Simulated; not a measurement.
# Ce4Ir12, PBE: a self-consistent calculation at fixed positions

Program: an electronic-structure code (development build), plane waves with its own PAW datasets. The cell is a known structure type with other elements put in, at an estimated volume. It was generated, and needn't be a real material.

## Input

Lengths are in Å, energies in eV and positions fractional. Keys for the starting density, mixing and convergence are left out.

```yaml
crystal:
  lattice:
    - [2.974473, 5.151934, 0.0]
    - [-2.974473, 5.151934, 0.0]
    - [0.0, 0.0, 9.789473]
  atoms:
    - { symbol: Ce, position: [0.0, 0.0, 0.0] }
    - { symbol: Ce, position: [0.0, 0.0, 0.5] }
    - { symbol: Ce, position: [0.3333, 0.3334, 0.25] }
    - { symbol: Ce, position: [0.6666, 0.6667, 0.75] }
    - { symbol: Ir, position: [0.833, 0.833, 0.25] }
    - { symbol: Ir, position: [0.167, 0.666, 0.75] }
    - { symbol: Ir, position: [0.334, 0.833, 0.25] }
    - { symbol: Ir, position: [0.167, 0.167, 0.75] }
    - { symbol: Ir, position: [0.833, 0.334, 0.25] }
    - { symbol: Ir, position: [0.666, 0.167, 0.75] }
    - { symbol: Ir, position: [0.5, 0.5, 0.0] }
    - { symbol: Ir, position: [0.5, 0.0, 0.5] }
    - { symbol: Ir, position: [0.0, 0.5, 0.0] }
    - { symbol: Ir, position: [0.5, 0.5, 0.5] }
    - { symbol: Ir, position: [0.5, 0.0, 0.0] }
    - { symbol: Ir, position: [0.0, 0.5, 0.5] }
kpoints:
  mp_grid: { grid: [4, 4, 2], shift: [0.0, 0.0, 0.0] }
magnetization:
  spin_polarized: false
scf:
  occupations: { method: cold, width: 0.1557 }
  lower_state_search: "off"
hamiltonian:
  pseudopotentials: { kind: paw }
  xc: pbe
basis:
  ecutwfc: 420
```

## Result

- Free energy: -169531.8341 eV per cell, -10595.7396 eV per atom (its zero depends on the PAW datasets)
- Energy extrapolated to zero smearing: -169531.8383 eV per cell
- Valence electrons: 252
- k-points at the start of the run: 14
- Spin: not polarised

Electrons near each atom are the smooth valence density's integral over a sphere (radii in Å: Ce 1.40, Ir 1.40). The spheres may overlap, only waves up to 11 Å⁻¹ are summed, and the values aren't ionic charges.

| Atom | Electrons |
|---|---|
| Ce 1 | 9.56 |
| Ce 2 | 9.56 |
| Ce 3 | 9.55 |
| Ce 4 | 9.55 |
| Ir 5 | 15.79 |
| Ir 6 | 15.79 |
| Ir 7 | 15.79 |
| Ir 8 | 15.79 |
| Ir 9 | 15.79 |
| Ir 10 | 15.79 |
| Ir 11 | 15.78 |
| Ir 12 | 15.78 |
| Ir 13 | 15.78 |
| Ir 14 | 15.78 |
| Ir 15 | 15.78 |
| Ir 16 | 15.78 |

Long-wave Fourier components of the smooth valence density, as its integral over the cell times exp(-iG·r), in electrons:

| h k l | d, Å | Re | Im |
|---|---|---|---|
| 0 1 0 | 5.152 | -5.70 | 0.00 |
| 1 0 0 | 5.152 | -5.70 | 0.00 |
| 1 1 0 | 5.152 | -5.69 | 0.00 |
| 0 0 2 | 4.895 | -0.04 | 0.00 |
| 0 1 1 | 4.559 | 9.83 | 0.00 |
| 0 1 -1 | 4.559 | -9.83 | 0.00 |
| 1 0 1 | 4.559 | 9.83 | 0.00 |
| 1 0 -1 | 4.559 | -9.83 | 0.00 |
| 1 1 1 | 4.559 | -9.82 | 0.00 |
| 1 1 -1 | 4.559 | 9.82 | 0.00 |
| 0 1 2 | 3.549 | -16.6 | 0.00 |
| 0 1 -2 | 3.549 | -16.6 | 0.00 |
| 1 0 2 | 3.549 | -16.6 | 0.00 |
| 1 0 -2 | 3.549 | -16.6 | 0.00 |

This state isn't known to be the ground state.
